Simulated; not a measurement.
# Ir6Sc2B2, PBE: a self-consistent calculation at fixed positions

Program: an electronic-structure code (development build), plane waves with its own PAW datasets. The cell is disordered. It was generated, and needn't be a real material.

## Input

Lengths are in Å, energies in eV and positions fractional. Keys for the starting density, mixing and convergence are left out.

```yaml
crystal:
  lattice:
    - [4.925597, -0.447355, -0.320781]
    - [0.321333, 4.47837, 0.560559]
    - [-0.27994, 1.082082, 6.257011]
  atoms:
    - { symbol: Ir, position: [0.210779, 0.672491, 0.557819] }
    - { symbol: Ir, position: [0.268237, 0.331059, 0.332602] }
    - { symbol: Ir, position: [0.46663, 0.918179, 0.0946] }
    - { symbol: Ir, position: [0.285523, 0.442835, 0.946947] }
    - { symbol: Ir, position: [0.151702, 0.113498, 0.6968] }
    - { symbol: Ir, position: [0.624049, 0.931108, 0.533539] }
    - { symbol: Sc, position: [0.956406, 0.808115, 0.046112] }
    - { symbol: Sc, position: [0.768747, 0.472503, 0.424147] }
    - { symbol: B, position: [0.676482, 0.318072, 0.117376] }
    - { symbol: B, position: [0.582859, 0.444785, 0.738262] }
kpoints:
  mp_grid: { grid: [4, 4, 3], shift: [0.5, 0.5, 0.5] }
magnetization:
  spin_polarized: false
scf:
  occupations: { method: fermi_dirac }
  lower_state_search: "off"
hamiltonian:
  pseudopotentials: { kind: paw }
  xc: pbe
basis:
  ecutwfc: 420
```

## Result

- Free energy: -76188.4917 eV per cell, -7618.8492 eV per atom (its zero depends on the PAW datasets)
- Energy extrapolated to zero smearing: -76188.3706 eV per cell
- Valence electrons: 130
- k-points at the start of the run: 24
- Spin: not polarised

Electrons near each atom are the smooth valence density's integral over a sphere (radii in Å: Ir 1.40, Sc 1.40, B 1.15). The spheres may overlap, only waves up to 11 Å⁻¹ are summed, and the values aren't ionic charges.

| Atom | Electrons |
|---|---|
| Ir 1 | 16.89 |
| Ir 2 | 16.66 |
| Ir 3 | 16.40 |
| Ir 4 | 16.88 |
| Ir 5 | 16.62 |
| Ir 6 | 16.40 |
| Sc 7 | 10.06 |
| Sc 8 | 10.65 |
| B 9 | 2.94 |
| B 10 | 2.90 |

Long-wave Fourier components of the smooth valence density, as its integral over the cell times exp(-iG·r), in electrons:

| h k l | d, Å | Re | Im |
|---|---|---|---|
| 0 0 1 | 6.044 | -12.0 | -0.20 |
| 1 0 0 | 4.918 | -10.0 | -30.6 |
| 0 1 0 | 4.334 | 0.35 | 2.58 |
| 0 1 1 | 4.125 | 0.50 | 6.84 |
| 1 0 -1 | 4.061 | -11.0 | -14.9 |
| 1 0 1 | 3.608 | 5.26 | 4.00 |
| 1 -1 -1 | 3.282 | 9.38 | -8.38 |
| 1 1 0 | 3.266 | -17.3 | 9.54 |
| 1 -1 0 | 3.237 | 3.83 | 12.0 |
| 0 1 -1 | 3.124 | 2.15 | -4.53 |
| 1 1 1 | 3.052 | 3.84 | 17.4 |
| 0 0 2 | 3.022 | 23.2 | -11.2 |
| 0 1 2 | 2.899 | 16.7 | -5.08 |
| 1 0 -2 | 2.725 | -7.53 | 4.10 |

This state isn't known to be the ground state.
